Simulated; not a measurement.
# CaF6Re, PBE with spin-orbit coupling: a self-consistent calculation at fixed positions

Program: an electronic-structure code (development build), plane waves with its own PAW datasets. The cell is a known structure type with other elements put in, at an estimated volume. It was generated, and needn't be a real material.

## Input

Lengths are in Å, energies in eV and positions fractional. Keys for the starting density, mixing and convergence are left out.

```yaml
crystal:
  lattice:
    - [3.570265, 2.061292, 2.318139]
    - [-3.570265, 2.061292, 2.318139]
    - [0.0, -4.122585, 2.318139]
  atoms:
    - { symbol: Ca, position: [0.5, 0.5, 0.5] }
    - { symbol: F, position: [0.26, 0.897, 0.26] }
    - { symbol: F, position: [0.26, 0.26, 0.897] }
    - { symbol: F, position: [0.897, 0.26, 0.26] }
    - { symbol: F, position: [0.74, 0.103, 0.74] }
    - { symbol: F, position: [0.103, 0.74, 0.74] }
    - { symbol: F, position: [0.74, 0.74, 0.103] }
    - { symbol: Re, position: [0.0, 0.0, 0.0], spin: 2, spin_axis: [0.0, -0.87165, 0.49013] }
kpoints:
  mp_grid: { grid: [4, 4, 4], shift: [0.5, 0.5, 0.5] }
magnetization:
  noncollinear: true
  spin_orbit: true
scf:
  occupations: { method: fermi_dirac }
hamiltonian:
  pseudopotentials: { kind: paw_fr }
  xc: pbe
basis:
  ecutwfc: 420
```

## Result

- Free energy: -17562.7968 eV per cell, -2195.3496 eV per atom (its zero depends on the PAW datasets)
- Energy extrapolated to zero smearing: -17562.7932 eV per cell
- Valence electrons: 67
- k-points at the start of the run: 20
- Spin: spinor wavefunctions
- Total spin moment of the cell: about (0.0, 0.0, 2.8) μB

Electrons near each atom are the smooth valence density's integral over a sphere (radii in Å: Ca 1.40, F 0.96, Re 1.40). The spheres may overlap, only waves up to 11 Å⁻¹ are summed, and the values aren't ionic charges. The spin moments are the program's own, under a smooth weight round each atom that overlaps its neighbours', so an atom can show some of a neighbour's spin and they needn't add up to the total.

| Atom | Electrons | Spin moment (x, y, z), μB |
|---|---|---|
| Ca 1 | 8.17 | 0.00, 0.00, 0.04 |
| F 2 | 6.87 | -0.01, 0.01, 0.31 |
| F 3 | 6.87 | 0.00, -0.01, 0.31 |
| F 4 | 6.87 | 0.01, 0.01, 0.31 |
| F 5 | 6.87 | -0.01, 0.01, 0.31 |
| F 6 | 6.87 | 0.01, 0.01, 0.31 |
| F 7 | 6.87 | 0.00, -0.01, 0.31 |
| Re 8 | 16.43 | 0.00, 0.00, 1.67 |

Long-wave Fourier components of the smooth valence density, as its integral over the cell times exp(-iG·r), in electrons:

| h k l | d, Å | Re | Im |
|---|---|---|---|
| 0 1 0 | 4.621 | 12.5 | 0.00 |
| 1 0 0 | 4.621 | 12.5 | 0.00 |
| 0 0 1 | 4.621 | 12.5 | 0.00 |
| 1 -1 0 | 3.570 | 12.1 | 0.00 |
| 1 0 -1 | 3.570 | 12.1 | 0.00 |
| 0 1 -1 | 3.570 | 12.1 | 0.00 |
| 0 1 1 | 3.031 | 15.0 | 0.00 |
| 1 0 1 | 3.031 | 15.0 | 0.00 |
| 1 1 0 | 3.031 | 15.0 | 0.00 |
| 1 -1 1 | 2.825 | 11.7 | 0.00 |
| 1 -1 -1 | 2.825 | 11.7 | 0.00 |
| 1 1 -1 | 2.825 | 11.7 | 0.00 |
| 1 1 1 | 2.318 | -22.5 | 0.00 |
| 0 2 0 | 2.311 | -5.42 | 0.00 |

This state isn't known to be the ground state.
